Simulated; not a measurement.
# Pd2Si2Tm, a composed functional: a self-consistent calculation at fixed positions

Program: an electronic-structure code (development build), plane waves with its own PAW datasets. The cell is disordered. It was generated, and needn't be a real material.

## Input

Lengths are in Å, energies in eV and positions fractional. Keys for the starting density, mixing and convergence are left out.

```yaml
crystal:
  lattice:
    - [4.342843, -0.938238, -0.271106]
    - [0.780011, 4.521219, 0.062156]
    - [0.509048, -0.537517, 4.472865]
  atoms:
    - { symbol: Pd, position: [0.025883, 0.66215, 0.188818] }
    - { symbol: Pd, position: [0.496903, 0.500829, 0.413482] }
    - { symbol: Si, position: [0.125212, 0.308517, 0.778367] }
    - { symbol: Si, position: [0.872088, 0.136232, 0.392085] }
    - { symbol: Tm, position: [0.564314, 0.94894, 0.903291] }
kpoints:
  mp_grid: { grid: [4, 4, 4], shift: [0.5, 0.0, 0.5] }
magnetization:
  spin_polarized: false
scf:
  occupations: { method: fermi_dirac, width: 0.0584 }
  lower_state_search: "off"
hamiltonian:
  pseudopotentials: { kind: paw }
  xc:
    exchange: { pbe: { weight: 1.0, kappa: 0.517, mu: 0.2486 } }
    correlation: { pbe: { weight: 1.0, beta: 0.0386 } }
basis:
  ecutwfc: 420
```

## Result

- Free energy: -28229.3943 eV per cell, -5645.8789 eV per atom (its zero depends on the PAW datasets)
- Energy extrapolated to zero smearing: -28229.3087 eV per cell
- Valence electrons: 67
- k-points at the start of the run: 32
- Spin: not polarised

Electrons near each atom are the smooth valence density's integral over a sphere (radii in Å: Pd 1.40, Si 1.40, Tm 1.40). The spheres may overlap, only waves up to 11 Å⁻¹ are summed, and the values aren't ionic charges.

| Atom | Electrons |
|---|---|
| Pd 1 | 17.55 |
| Pd 2 | 17.48 |
| Si 3 | 3.57 |
| Si 4 | 3.66 |
| Tm 5 | 21.01 |

Long-wave Fourier components of the smooth valence density, as its integral over the cell times exp(-iG·r), in electrons:

| h k l | d, Å | Re | Im |
|---|---|---|---|
| 0 1 0 | 4.569 | -3.76 | 14.7 |
| 0 0 1 | 4.506 | 7.09 | -9.56 |
| 1 0 0 | 4.436 | -14.4 | 4.79 |
| 0 1 -1 | 3.348 | 12.9 | -11.7 |
| 1 0 1 | 3.280 | -1.89 | -9.38 |
| 1 -1 0 | 3.243 | -7.59 | 4.36 |
| 1 1 0 | 3.126 | -8.46 | 12.2 |
| 0 1 1 | 3.085 | 26.8 | 28.2 |
| 1 0 -1 | 3.054 | 6.15 | 16.6 |
| 1 -1 1 | 2.781 | -34.6 | -0.70 |
| 1 1 -1 | 2.575 | -30.8 | 15.1 |
| 1 1 1 | 2.562 | -14.0 | -6.30 |
| 1 -1 -1 | 2.505 | -7.17 | 9.14 |
| 0 2 0 | 2.284 | 15.1 | -0.25 |

This state isn't known to be the ground state.
